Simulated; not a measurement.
# N2Sc2I2, PBEsol: a self-consistent calculation at fixed positions

Program: an electronic-structure code (development build), plane waves with its own PAW datasets. The cell is a known structure type with other elements put in, then strained and with its atoms displaced. It was generated, and needn't be a real material.

## Input

Lengths are in Å, energies in eV and positions fractional. Keys for the starting density, mixing and convergence are left out.

```yaml
crystal:
  lattice:
    - [4.00759, 0.01575, -0.010243]
    - [0.014048, 3.608913, -0.045421]
    - [-0.023274, -0.115716, 9.267084]
  atoms:
    - { symbol: "N", position: [0.969633, 0.96927, 0.973758] }
    - { symbol: "N", position: [0.506808, 0.492558, 0.048951] }
    - { symbol: Sc, position: [0.031896, 0.516638, 0.093731] }
    - { symbol: Sc, position: [0.495351, 0.017142, 0.929541] }
    - { symbol: I, position: [0.952864, 0.014703, 0.3035] }
    - { symbol: I, position: [0.508744, 0.501271, 0.689287] }
kpoints:
  mp_grid: { grid: [5, 5, 2], shift: [0.0, 0.5, 0.0] }
magnetization:
  spin_polarized: false
scf:
  occupations: { method: fermi_dirac }
  lower_state_search: "off"
hamiltonian:
  pseudopotentials: { kind: paw }
  xc: pbesol
basis:
  ecutwfc: 420
```

## Result

- Free energy: -19849.1642 eV per cell, -3308.1940 eV per atom (its zero depends on the PAW datasets)
- Energy extrapolated to zero smearing: -19849.0691 eV per cell
- Valence electrons: 66
- k-points at the start of the run: 26
- Spin: not polarised

Electrons near each atom are the smooth valence density's integral over a sphere (radii in Å: N 1.02, Sc 1.40, I 1.40). The spheres may overlap, only waves up to 11 Å⁻¹ are summed, and the values aren't ionic charges.

| Atom | Electrons |
|---|---|
| N 1 | 4.85 |
| N 2 | 4.86 |
| Sc 3 | 10.43 |
| Sc 4 | 10.30 |
| I 5 | 15.17 |
| I 6 | 15.07 |

Long-wave Fourier components of the smooth valence density, as its integral over the cell times exp(-iG·r), in electrons:

| h k l | d, Å | Re | Im |
|---|---|---|---|
| 0 0 1 | 9.265 | 15.9 | -2.23 |
| 0 0 2 | 4.632 | -3.91 | -3.28 |
| 1 0 0 | 4.008 | -0.70 | 3.49 |
| 1 0 -1 | 3.685 | -1.77 | 25.0 |
| 1 0 1 | 3.671 | 1.92 | -28.7 |
| 0 1 0 | 3.608 | -0.15 | -0.42 |
| 0 1 -1 | 3.391 | 1.53 | 13.1 |
| 0 1 1 | 3.334 | 0.52 | -11.3 |
| 0 0 3 | 3.088 | 23.7 | 0.03 |
| 1 0 -2 | 3.038 | 1.06 | -8.00 |
| 1 0 2 | 3.023 | -4.19 | 2.73 |
| 0 1 -2 | 2.882 | -0.07 | -25.2 |
| 0 1 2 | 2.812 | 2.70 | 26.4 |
| 1 1 0 | 2.692 | 12.9 | 4.67 |

This state isn't known to be the ground state.
